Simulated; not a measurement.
# Co2F6, r2SCAN +U: a self-consistent calculation at fixed positions

Program: an electronic-structure code (development build), plane waves with its own PAW datasets. The cell is a known structure type with other elements put in, then strained and with its atoms displaced. It was generated, and needn't be a real material.

## Input

Lengths are in Å, energies in eV and positions fractional. Keys for the starting density, mixing and convergence are left out.

```yaml
crystal:
  lattice:
    - [2.195578, -1.587439, -4.144049]
    - [-0.031505, 2.751627, -4.164125]
    - [3.094042, 1.591893, 4.188586]
  atoms:
    - { symbol: Co, position: [0.993723, 0.004166, 0.999763], spin: 3.0 }
    - { symbol: Co, position: [0.500368, 0.495959, 0.496215], spin: 3.0 }
    - { symbol: F, position: [0.884944, 0.607546, 0.752586], spin: 0.0 }
    - { symbol: F, position: [0.254899, 0.902114, 0.75152], spin: 0.0 }
    - { symbol: F, position: [0.60053, 0.247977, 0.749152], spin: 0.0 }
    - { symbol: F, position: [0.106213, 0.401379, 0.253937], spin: 0.0 }
    - { symbol: F, position: [0.74922, 0.100284, 0.242921], spin: 0.0 }
    - { symbol: F, position: [0.398105, 0.753222, 0.257766], spin: 0.0 }
kpoints:
  mp_grid: { grid: [5, 5, 4], shift: [0.0, 0.5, 0.5] }
magnetization:
  spin_polarized: true
scf:
  occupations: { method: fermi_dirac }
hamiltonian:
  pseudopotentials: { kind: paw }
  xc: r2scan
  hubbard:
    projectors: atomic
    sites: [{ species: Co, l: d, u_eff: 5.33 }]
    double_counting: amf
basis:
  ecutwfc: 500
```

## Result

- Free energy: -15126.8940 eV per cell, -1890.8617 eV per atom (its zero depends on the PAW datasets)
- Energy extrapolated to zero smearing: -15126.8940 eV per cell
- Valence electrons: 76
- k-points at the start of the run: 50
- Spin: collinear
- Total spin moment of the cell: about 0.0 μB

Electrons near each atom are the smooth valence density's integral over a sphere (radii in Å: Co 1.39, F 0.96). The spheres may overlap, only waves up to 11 Å⁻¹ are summed, and the values aren't ionic charges. The spin moments are the program's own, from other spheres that don't overlap.

| Atom | Electrons | Spin moment, μB |
|---|---|---|
| Co 1 | 16.54 | -0.03 |
| Co 2 | 16.68 | -0.03 |
| F 3 | 6.74 | 0.03 |
| F 4 | 6.72 | 0.00 |
| F 5 | 6.73 | 0.00 |
| F 6 | 6.74 | 0.03 |
| F 7 | 6.73 | 0.00 |
| F 8 | 6.72 | 0.00 |

Long-wave Fourier components of the smooth valence density, as the integral over the cell of the density times exp(-iG·r), in electrons:

| h k l | d, Å | Re | Im |
|---|---|---|---|
| 0 0 1 | 4.524 | -0.06 | -0.29 |
| 1 1 -1 | 4.163 | -0.66 | 0.77 |
| 0 1 0 | 4.056 | 0.38 | -0.49 |
| 1 0 0 | 4.020 | -0.69 | 0.78 |
| 0 1 -1 | 3.633 | 28.7 | -0.80 |
| 1 0 -1 | 3.621 | 29.1 | 1.08 |
| 1 1 0 | 3.599 | 27.9 | 0.34 |
| 1 1 -2 | 2.712 | 20.5 | 0.32 |
| 0 1 1 | 2.640 | 21.0 | 0.26 |
| 1 0 1 | 2.624 | 20.4 | 0.82 |
| 1 2 -1 | 2.494 | 7.70 | 0.18 |
| 2 1 -1 | 2.474 | 7.03 | 0.43 |
| 1 -1 0 | 2.438 | 8.02 | 0.29 |
| 1 0 -2 | 2.304 | -0.31 | 0.77 |

This state isn't known to be the ground state.
